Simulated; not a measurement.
# Zn4Pd2O8, r2SCAN: a self-consistent calculation at fixed positions

Program: an electronic-structure code (development build), plane waves with its own PAW datasets. The cell is a slab in vacuum. It was generated, and needn't be a real material.

## Input

Lengths are in Å, energies in eV and positions fractional. Keys for the starting density, mixing and convergence are left out.

```yaml
crystal:
  lattice:
    - [6.143939, 0.0, 0.0]
    - [3.104601, 5.367658, 0.0]
    - [0.0, 0.0, 18.73075398]
  atoms:
    - { symbol: Zn, position: [0.523422, 0.527827, 0.3953713] }
    - { symbol: Zn, position: [0.539139, 0.046325, 0.40122984] }
    - { symbol: Zn, position: [0.014544, 0.57787, 0.40136046] }
    - { symbol: Zn, position: [0.707941, 0.691864, 0.52278057] }
    - { symbol: Pd, position: [0.042739, 0.022327, 0.48819724] }
    - { symbol: Pd, position: [0.356366, 0.373989, 0.56257304] }
    - { symbol: O, position: [0.538515, 0.561427, 0.59603266] }
    - { symbol: O, position: [0.846159, 0.388962, 0.46041458] }
    - { symbol: O, position: [0.039924, 0.536893, 0.59318677] }
    - { symbol: O, position: [0.052634, 0.060366, 0.6046287] }
    - { symbol: O, position: [0.543542, 0.050379, 0.59663389] }
    - { symbol: O, position: [0.865028, 0.874787, 0.46268333] }
    - { symbol: O, position: [0.38927, 0.37289, 0.46300386] }
    - { symbol: O, position: [0.375899, 0.876166, 0.46404976] }
kpoints:
  mp_grid: { grid: [4, 4, 1], shift: [0.0, 0.0, 0.0] }
magnetization:
  spin_polarized: false
scf:
  occupations: { method: fermi_dirac }
hamiltonian:
  pseudopotentials: { kind: paw }
  xc: r2scan
basis:
  ecutwfc: 500
efield:
  axis: 3
  dipole_correction: true
  amplitude: 0.222
```

## Result

- Free energy: -31799.4944 eV per cell, -2271.3925 eV per atom (its zero depends on the PAW datasets)
- Energy extrapolated to zero smearing: -31799.3083 eV per cell
- Valence electrons: 132
- k-points at the start of the run: 10
- Spin: not polarised

Electrons near each atom are the smooth valence density's integral over a sphere (radii in Å: Zn 1.40, Pd 1.40, O 0.95). The spheres may overlap, only waves up to 11 Å⁻¹ are summed, and the values aren't ionic charges.

| Atom | Electrons |
|---|---|
| Zn 1 | 11.16 |
| Zn 2 | 11.15 |
| Zn 3 | 11.15 |
| Zn 4 | 11.38 |
| Pd 5 | 17.81 |
| Pd 6 | 17.94 |
| O 7 | 5.37 |
| O 8 | 5.63 |
| O 9 | 5.54 |
| O 10 | 5.20 |
| O 11 | 5.44 |
| O 12 | 5.78 |
| O 13 | 5.69 |
| O 14 | 5.69 |

Long-wave Fourier components of the smooth valence density, as its integral over the cell times exp(-iG·r), in electrons:

| h k l | d, Å | Re | Im |
|---|---|---|---|
| 0 0 1 | 18.731 | -117 | -5.56 |
| 0 0 2 | 9.365 | 78.6 | 8.49 |
| 0 0 3 | 6.244 | -32.0 | -8.08 |
| 0 1 0 | 5.368 | -9.15 | 0.32 |
| 1 1 0 | 5.346 | -4.22 | 9.35 |
| 1 0 0 | 5.318 | -8.94 | -1.90 |
| 0 1 1 | 5.160 | 11.5 | 0.03 |
| 0 1 -1 | 5.160 | 1.42 | -1.05 |
| 1 1 1 | 5.141 | 2.85 | -6.18 |
| 1 1 -1 | 5.141 | 2.89 | -8.13 |
| 1 0 1 | 5.116 | 11.3 | 3.00 |
| 1 0 -1 | 5.116 | 0.92 | 0.19 |
| 0 0 4 | 4.683 | -6.00 | 5.59 |
| 0 1 2 | 4.657 | -7.69 | 2.12 |

This state isn't known to be the ground state.
